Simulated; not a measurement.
# NSnSr3, r2SCAN: a self-consistent calculation at fixed positions

Program: an electronic-structure code (development build), plane waves with its own PAW datasets. The cell is a known structure type with other elements put in, then strained and with its atoms displaced. It was generated, and needn't be a real material.

## Input

Lengths are in Å, energies in eV and positions fractional. Keys for the starting density, mixing and convergence are left out.

```yaml
crystal:
  lattice:
    - [5.417482, 0.033959, 0.002349]
    - [0.033959, 5.225066, -0.07264]
    - [0.002349, -0.07264, 5.33551]
  atoms:
    - { symbol: "N", position: [0.000116, 0.006303, 0.996917] }
    - { symbol: Sn, position: [0.509257, 0.498904, 0.489876] }
    - { symbol: Sr, position: [0.990236, 0.530704, 0.492584] }
    - { symbol: Sr, position: [0.528086, 0.998286, 0.50451] }
    - { symbol: Sr, position: [0.506112, 0.494765, 0.999917] }
kpoints:
  mp_grid: { grid: [4, 4, 4], shift: [0.0, 0.5, 0.0] }
magnetization:
  spin_polarized: false
scf:
  occupations: { method: gaussian, width: 0.0154 }
  lower_state_search: "off"
hamiltonian:
  pseudopotentials: { kind: paw }
  xc: r2scan
basis:
  ecutwfc: 500
```

## Result

- Free energy: -17080.9768 eV per cell, -3416.1954 eV per atom (its zero depends on the PAW datasets)
- Energy extrapolated to zero smearing: -17080.9767 eV per cell
- Valence electrons: 49
- k-points at the start of the run: 32
- Spin: not polarised

Electrons near each atom are the smooth valence density's integral over a sphere (radii in Å: N 1.02, Sn 1.40, Sr 1.40). The spheres may overlap, only waves up to 11 Å⁻¹ are summed, and the values aren't ionic charges.

| Atom | Electrons |
|---|---|
| N 1 | 4.26 |
| Sn 2 | 13.10 |
| Sr 3 | 8.22 |
| Sr 4 | 8.30 |
| Sr 5 | 8.25 |

Long-wave Fourier components of the smooth valence density, as its integral over the cell times exp(-iG·r), in electrons:

| h k l | d, Å | Re | Im |
|---|---|---|---|
| 1 0 0 | 5.417 | -14.4 | 2.75 |
| 0 0 1 | 5.334 | -14.4 | -0.80 |
| 0 1 0 | 5.223 | -14.2 | 0.97 |
| 1 0 1 | 3.803 | 8.27 | -1.46 |
| 1 0 -1 | 3.799 | 8.21 | -2.02 |
| 0 1 -1 | 3.784 | 8.14 | -2.60 |
| 1 1 0 | 3.784 | 8.44 | 0.98 |
| 1 -1 0 | 3.736 | 8.52 | -1.27 |
| 0 1 1 | 3.682 | 8.11 | -0.31 |
| 1 1 -1 | 3.115 | 9.45 | -0.77 |
| 1 -1 1 | 3.090 | 9.08 | 0.27 |
| 1 1 1 | 3.059 | 9.20 | -1.50 |
| 1 -1 -1 | 3.031 | 9.10 | 1.02 |
| 2 0 0 | 2.709 | 22.2 | -2.20 |

This state isn't known to be the ground state.
